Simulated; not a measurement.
# F4Sn, a composed functional: a self-consistent calculation at fixed positions

Program: an electronic-structure code (development build), plane waves with its own PAW datasets. The cell is a known structure type with other elements put in, at an estimated volume, with no exact symmetry. It was generated, and needn't be a real material.

## Input

Lengths are in Å, energies in eV and positions fractional. Keys for the starting density, mixing and convergence are left out.

```yaml
crystal:
  lattice:
    - [-2.9200845, 2.85025666, 2.93598134]
    - [2.84469959, -2.84647481, 2.85681557]
    - [2.95220257, 2.87859387, -2.93219949]
  atoms:
    - { symbol: F, position: [0.339789, 0.331685, 0.353276] }
    - { symbol: F, position: [0.645135, 0.007701, 0.984644] }
    - { symbol: F, position: [0.97745, 0.992864, 0.630885] }
    - { symbol: F, position: [0.009968, 0.644907, 0.996098] }
    - { symbol: Sn, position: [0.995353, 0.996549, 0.985206] }
kpoints:
  mp_grid: { grid: [5, 5, 5], shift: [0.5, 0.5, 0.0] }
magnetization:
  spin_polarized: false
scf:
  occupations: { method: fermi_dirac }
  lower_state_search: "off"
hamiltonian:
  pseudopotentials: { kind: paw }
  xc: { exchange: { b88: 0.63, pbe: 0.37 }, correlation: lyp }
basis:
  ecutwfc: 420
```

## Result

- Free energy: -9272.6837 eV per cell, -1854.5367 eV per atom (its zero depends on the PAW datasets)
- Energy extrapolated to zero smearing: -9272.6837 eV per cell
- Valence electrons: 42
- k-points at the start of the run: 63
- Spin: not polarised

Electrons near each atom are the smooth valence density's integral over a sphere (radii in Å: F 0.96, Sn 1.40). The spheres may overlap, only waves up to 11 Å⁻¹ are summed, and the values aren't ionic charges.

| Atom | Electrons |
|---|---|
| F 1 | 6.82 |
| F 2 | 6.79 |
| F 3 | 6.80 |
| F 4 | 6.79 |
| Sn 5 | 14.20 |

Long-wave Fourier components of the smooth valence density, as its integral over the cell times exp(-iG·r), in electrons:

| h k l | d, Å | Re | Im |
|---|---|---|---|
| 1 0 -1 | 4.151 | 15.3 | -0.47 |
| 0 0 1 | 4.097 | 14.1 | 1.25 |
| 1 0 0 | 4.076 | 14.9 | 0.44 |
| 0 1 -1 | 4.070 | 14.2 | -0.48 |
| 1 -1 0 | 4.051 | 13.9 | 0.42 |
| 0 1 0 | 4.044 | 15.2 | -0.31 |
| 1 -1 -1 | 2.898 | -5.20 | -0.03 |
| 1 1 -1 | 2.896 | -2.78 | -0.57 |
| 1 -1 1 | 2.864 | -6.99 | -0.15 |
| 1 0 -2 | 2.390 | 4.94 | 10.9 |
| 1 1 -2 | 2.384 | 5.58 | 13.1 |
| 2 0 -1 | 2.378 | 5.35 | -13.8 |
| 2 -1 -1 | 2.373 | 4.17 | -12.2 |
| 0 1 -2 | 2.365 | 4.46 | 9.75 |

This state isn't known to be the ground state.
